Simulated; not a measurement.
# Au2Cl14Cs2Li4Cd2, r2SCAN: a self-consistent calculation at fixed positions

Program: an electronic-structure code (development build), plane waves with its own PAW datasets. The cell is a stack of two films. It was generated, and needn't be a real material.

## Input

Lengths are in Å, energies in eV and positions fractional. Keys for the starting density, mixing and convergence are left out.

```yaml
crystal:
  lattice:
    - [7.59368, -0.013316, -0.041311]
    - [3.808481, -6.558118, -0.044065]
    - [-0.071427, 0.046302, 12.707057]
  atoms:
    - { symbol: Au, position: [0.176446, 0.397092, 0.173585] }
    - { symbol: Cl, position: [0.954041, 0.766972, 0.052754] }
    - { symbol: Cl, position: [0.325377, 0.993225, 0.306137] }
    - { symbol: Cs, position: [0.49979, 0.709727, 0.089039] }
    - { symbol: Cs, position: [0.827381, 0.047861, 0.298302] }
    - { symbol: Cl, position: [0.02443, 0.229848, 0.067695] }
    - { symbol: Cl, position: [0.872024, 0.484779, 0.297663] }
    - { symbol: Cl, position: [0.3452, 0.507861, 0.314258] }
    - { symbol: Cl, position: [0.4554, 0.244063, 0.07953] }
    - { symbol: Au, position: [0.475035, 0.717528, 0.418723] }
    - { symbol: Cl, position: [0.45027, 0.368798, 0.924997] }
    - { symbol: Cl, position: [0.332421, 0.651718, 0.659512] }
    - { symbol: Cl, position: [0.488462, 0.837925, 0.890504] }
    - { symbol: Cl, position: [0.955521, 0.844311, 0.90919] }
    - { symbol: Cl, position: [0.985174, 0.351528, 0.909652] }
    - { symbol: Cl, position: [0.819183, 0.67442, 0.670953] }
    - { symbol: Cl, position: [0.298283, 0.204604, 0.656763] }
    - { symbol: Cl, position: [0.835831, 0.186509, 0.662875] }
    - { symbol: Li, position: [0.47573, 0.35959, 0.549225] }
    - { symbol: Li, position: [0.966528, 0.371024, 0.539393] }
    - { symbol: Li, position: [0.489828, 0.857991, 0.548575] }
    - { symbol: Li, position: [0.670569, 0.488902, 0.79348] }
    - { symbol: Cd, position: [0.337924, 0.128534, 0.844432] }
    - { symbol: Cd, position: [0.957386, 0.843134, 0.722059] }
kpoints:
  mp_grid: { grid: [3, 3, 2], shift: [0.0, 0.5, 0.0] }
magnetization:
  spin_polarized: false
scf:
  occupations: { method: gaussian, width: 0.0288 }
  lower_state_search: "off"
hamiltonian:
  pseudopotentials: { kind: paw }
  xc: r2scan
basis:
  ecutwfc: 500
```

## Result

- Free energy: -70244.0260 eV per cell, -2926.8344 eV per atom (its zero depends on the PAW datasets)
- Energy extrapolated to zero smearing: -70244.0223 eV per cell
- Valence electrons: 206
- k-points at the start of the run: 10
- Spin: not polarised

Electrons near each atom are the smooth valence density's integral over a sphere (radii in Å: Au 1.40, Cl 1.28, Cs 1.40, Li 1.40, Cd 1.40). The spheres may overlap, only waves up to 11 Å⁻¹ are summed, and the values aren't ionic charges.

| Atom | Electrons |
|---|---|
| Au 1 | 17.89 |
| Cl 2 | 6.42 |
| Cl 3 | 6.27 |
| Cs 4 | 6.74 |
| Cs 5 | 6.67 |
| Cl 6 | 6.30 |
| Cl 7 | 6.18 |
| Cl 8 | 6.21 |
| Cl 9 | 6.46 |
| Au 10 | 17.95 |
| Cl 11 | 6.32 |
| Cl 12 | 6.23 |
| Cl 13 | 6.66 |
| Cl 14 | 6.52 |
| Cl 15 | 6.34 |
| Cl 16 | 6.44 |
| Cl 17 | 6.27 |
| Cl 18 | 6.27 |
| Li 19 | 2.46 |
| Li 20 | 2.33 |
| Li 21 | 3.51 |
| Li 22 | 2.48 |
| Cd 23 | 19.15 |
| Cd 24 | 19.04 |

Long-wave Fourier components of the smooth valence density, as its integral over the cell times exp(-iG·r), in electrons:

| h k l | d, Å | Re | Im |
|---|---|---|---|
| 0 0 1 | 12.706 | 17.1 | 12.9 |
| 1 1 0 | 6.580 | -22.1 | -0.79 |
| 1 0 0 | 6.560 | -4.07 | -27.8 |
| 0 1 0 | 6.551 | -2.03 | 4.94 |
| 0 0 2 | 6.353 | -26.2 | 4.89 |
| 1 1 -1 | 5.875 | -10.9 | 14.9 |
| 1 0 -1 | 5.843 | 21.0 | -22.4 |
| 0 1 -1 | 5.840 | 9.59 | -53.4 |
| 1 0 1 | 5.815 | 2.74 | -2.39 |
| 1 1 1 | 5.812 | -37.2 | 14.0 |
| 0 1 1 | 5.806 | -3.75 | 3.00 |
| 1 1 -2 | 4.601 | -17.0 | -21.1 |
| 1 0 -2 | 4.577 | -27.6 | 33.7 |
| 0 1 -2 | 4.577 | -0.01 | -11.5 |

This state isn't known to be the ground state.
